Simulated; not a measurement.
# La3Si6Co6, revPBE: a self-consistent calculation at fixed positions

Program: an electronic-structure code (development build), plane waves with its own PAW datasets. The cell is a slab in vacuum. It was generated, and needn't be a real material.

## Input

Lengths are in Å, energies in eV and positions fractional. Keys for the starting density, mixing and convergence are left out.

```yaml
crystal:
  lattice:
    - [5.669675, 0.0, 0.0]
    - [1.495215, -3.930689, 0.0]
    - [0.0, 0.0, 24.315151]
  atoms:
    - { symbol: La, position: [0.912768, 0.020225, 0.089854] }
    - { symbol: La, position: [0.702733, 0.085819, 0.236379] }
    - { symbol: La, position: [0.447951, 0.166562, 0.385595] }
    - { symbol: Si, position: [0.187012, 0.410922, 0.023922] }
    - { symbol: Si, position: [0.935618, 0.518658, 0.179163] }
    - { symbol: Si, position: [0.730715, 0.54245, 0.339253] }
    - { symbol: Si, position: [0.533299, 0.715012, 0.136536] }
    - { symbol: Si, position: [0.288401, 0.766841, 0.29356] }
    - { symbol: Si, position: [0.03037, 0.745777, 0.460407] }
    - { symbol: Co, position: [0.303669, 0.209194, 0.112979] }
    - { symbol: Co, position: [0.08442, 0.423113, 0.275346] }
    - { symbol: Co, position: [0.834555, 0.465715, 0.433663] }
    - { symbol: Co, position: [0.416413, 0.838945, 0.040183] }
    - { symbol: Co, position: [0.228799, 0.801113, 0.208049] }
    - { symbol: Co, position: [0.956697, 0.924434, 0.36275] }
kpoints:
  mp_grid: { grid: [4, 5, 1], shift: [0.0, 0.0, 0.0] }
magnetization:
  spin_polarized: false
scf:
  occupations: { method: fermi_dirac }
  lower_state_search: "off"
hamiltonian:
  pseudopotentials: { kind: paw }
  xc: revpbe
basis:
  ecutwfc: 420
```

## Result

- Free energy: -53376.8991 eV per cell, -3558.4599 eV per atom (its zero depends on the PAW datasets)
- Energy extrapolated to zero smearing: -53376.6234 eV per cell
- Valence electrons: 159
- k-points at the start of the run: 11
- Spin: not polarised

Electrons near each atom are the smooth valence density's integral over a sphere (radii in Å: La 1.40, Si 1.40, Co 1.39). The spheres may overlap, only waves up to 11 Å⁻¹ are summed, and the values aren't ionic charges.

| Atom | Electrons |
|---|---|
| La 1 | 8.34 |
| La 2 | 8.36 |
| La 3 | 8.32 |
| Si 4 | 3.24 |
| Si 5 | 3.65 |
| Si 6 | 3.62 |
| Si 7 | 3.74 |
| Si 8 | 3.84 |
| Si 9 | 3.44 |
| Co 10 | 17.00 |
| Co 11 | 16.80 |
| Co 12 | 16.74 |
| Co 13 | 16.59 |
| Co 14 | 16.86 |
| Co 15 | 16.69 |

Long-wave Fourier components of the smooth valence density, as its integral over the cell times exp(-iG·r), in electrons:

| h k l | d, Å | Re | Im |
|---|---|---|---|
| 0 0 1 | 24.315 | 7.56 | -107 |
| 0 0 2 | 12.158 | -9.75 | -0.39 |
| 0 0 3 | 8.105 | 9.66 | -33.8 |
| 0 0 4 | 6.079 | -8.25 | -4.68 |
| 1 0 0 | 5.299 | 19.2 | -20.2 |
| 1 0 1 | 5.178 | -42.6 | -51.2 |
| 1 0 -1 | 5.178 | -9.18 | -12.5 |
| 0 0 5 | 4.863 | 9.06 | -25.8 |
| 1 0 2 | 4.858 | -46.5 | 34.8 |
| 1 0 -2 | 4.858 | 13.0 | -11.6 |
| 1 0 3 | 4.435 | 12.3 | 10.9 |
| 1 0 -3 | 4.435 | -8.01 | -5.24 |
| 0 0 6 | 4.053 | -26.3 | -12.7 |
| 1 0 4 | 3.994 | -15.3 | -1.46 |

This state isn't known to be the ground state.
